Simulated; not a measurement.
# S2Si2F2, PBE: a self-consistent calculation at fixed positions

Program: an electronic-structure code (development build), plane waves with its own PAW datasets. The cell is a known structure type with other elements put in, at an estimated volume. It was generated, and needn't be a real material.

## Input

Lengths are in Å, energies in eV and positions fractional. Keys for the starting density, mixing and convergence are left out.

```yaml
crystal:
  lattice:
    - [3.75304, 0.0, 0.0]
    - [-1.87652, 3.250233, 0.0]
    - [-1.87652, 1.083411, 7.752029]
  atoms:
    - { symbol: S, position: [0.3911, 0.6089, 0.1733] }
    - { symbol: S, position: [0.6089, 0.3911, 0.8267] }
    - { symbol: Si, position: [0.5, 0.5, 0.5] }
    - { symbol: F, position: [0.1673, 0.8327, 0.5019] }
    - { symbol: F, position: [0.8327, 0.1673, 0.4981] }
    - { symbol: Si, position: [0.0, 0.0, 0.0] }
kpoints:
  mp_grid: { grid: [6, 6, 3], shift: [0.5, 0.5, 0.5] }
magnetization:
  spin_polarized: false
scf:
  occupations: { method: fermi_dirac, width: 0.0447 }
  lower_state_search: "off"
hamiltonian:
  pseudopotentials: { kind: paw }
  xc: pbe
basis:
  ecutwfc: 420
```

## Result

- Free energy: -4691.5491 eV per cell, -781.9249 eV per atom (its zero depends on the PAW datasets)
- Energy extrapolated to zero smearing: -4691.5369 eV per cell
- Valence electrons: 34
- k-points at the start of the run: 33
- Spin: not polarised

Electrons near each atom are the smooth valence density's integral over a sphere (radii in Å: S 1.32, Si 1.40, F 0.96). The spheres may overlap, only waves up to 11 Å⁻¹ are summed, and the values aren't ionic charges.

| Atom | Electrons |
|---|---|
| S 1 | 5.24 |
| S 2 | 5.24 |
| Si 3 | 3.03 |
| F 4 | 6.71 |
| F 5 | 6.71 |
| Si 6 | 3.02 |

Long-wave Fourier components of the smooth valence density, as its integral over the cell times exp(-iG·r), in electrons:

| h k l | d, Å | Re | Im |
|---|---|---|---|
| 0 0 1 | 7.752 | -8.56 | 0.00 |
| 0 0 2 | 3.876 | 11.2 | 0.00 |
| 0 1 0 | 3.219 | 1.18 | 0.00 |
| 1 0 0 | 3.219 | 1.18 | 0.00 |
| 1 -1 -1 | 3.219 | 1.18 | 0.00 |
| 1 0 -1 | 3.130 | -2.43 | 0.00 |
| 0 1 1 | 3.130 | -2.43 | 0.00 |
| 1 -1 0 | 3.130 | -2.43 | 0.00 |
| 0 1 -1 | 2.837 | -7.86 | 0.00 |
| 1 0 1 | 2.837 | -7.86 | 0.00 |
| 1 -1 -2 | 2.837 | -7.86 | 0.00 |
| 0 1 2 | 2.664 | 9.25 | 0.00 |
| 1 0 -2 | 2.664 | 9.25 | 0.00 |
| 1 -1 1 | 2.664 | 9.25 | 0.00 |

This state isn't known to be the ground state.
